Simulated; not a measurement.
# Pt4Ho2, a composed functional: a self-consistent calculation at fixed positions

Program: an electronic-structure code (development build), plane waves with its own PAW datasets. The cell matches entry 1537883 of the Crystallography Open Database, at 1.039 times its volume per atom.

## Input

Lengths are in Å, energies in eV and positions fractional. Keys for the starting density, mixing and convergence are left out.

```yaml
crystal:
  lattice:
    - [0.0, 3.84176853, 3.84176853]
    - [3.84176853, 0.0, 3.84176853]
    - [3.84176853, 3.84176853, 0.0]
  atoms:
    - { symbol: Pt, position: [0.625, 0.625, 0.625] }
    - { symbol: Pt, position: [0.125, 0.625, 0.625] }
    - { symbol: Pt, position: [0.625, 0.625, 0.125] }
    - { symbol: Pt, position: [0.625, 0.125, 0.625] }
    - { symbol: Ho, position: [0.0, 0.0, 0.0] }
    - { symbol: Ho, position: [0.25, 0.25, 0.25] }
kpoints:
  mp_grid: { grid: [4, 4, 4], shift: [0.0, 0.0, 0.0] }
magnetization:
  spin_polarized: false
scf:
  occupations: { method: fermi_dirac }
  lower_state_search: standard
hamiltonian:
  pseudopotentials: { kind: paw }
  xc: { exchange: r2scan, correlation: pbe }
basis:
  ecutwfc: 500
```

## Result

- Free energy: -72798.4645 eV per cell, -12133.0774 eV per atom (its zero depends on the PAW datasets)
- Energy extrapolated to zero smearing: -72798.0547 eV per cell
- Valence electrons: 114
- k-points at the start of the run: 36 (the crystal's symmetry wasn't imposed)
- Spin: not polarised

Electrons near each atom are the smooth valence density's integral over a sphere (radii in Å: Pt 1.40, Ho 1.40). The spheres may overlap, only waves up to 11 Å⁻¹ are summed, and the values aren't ionic charges.

| Atom | Electrons |
|---|---|
| Pt 1 | 17.13 |
| Pt 2 | 17.13 |
| Pt 3 | 17.13 |
| Pt 4 | 17.14 |
| Ho 5 | 18.90 |
| Ho 6 | 18.90 |

Long-wave Fourier components of the smooth valence density, as its integral over the cell times exp(-iG·r), in electrons:

| h k l | d, Å | Re | Im |
|---|---|---|---|
| 0 0 1 | 4.436 | -3.42 | 3.42 |
| 0 1 0 | 4.436 | -3.42 | 3.42 |
| 1 0 0 | 4.436 | -3.42 | 3.42 |
| 1 1 1 | 4.436 | -3.42 | -3.42 |
| 0 1 -1 | 2.716 | 25.0 | 0.00 |
| 1 0 -1 | 2.716 | 25.1 | 0.00 |
| 1 1 2 | 2.716 | 25.1 | 0.00 |
| 1 2 1 | 2.716 | 25.0 | 0.00 |
| 1 -1 0 | 2.716 | 25.0 | 0.00 |
| 2 1 1 | 2.716 | 25.1 | 0.00 |
| 0 1 2 | 2.317 | 22.4 | 22.4 |
| 0 2 1 | 2.317 | 22.5 | 22.5 |
| 1 0 2 | 2.317 | 22.5 | 22.5 |
| 1 1 -1 | 2.317 | 22.5 | -22.5 |

This state isn't known to be the ground state.
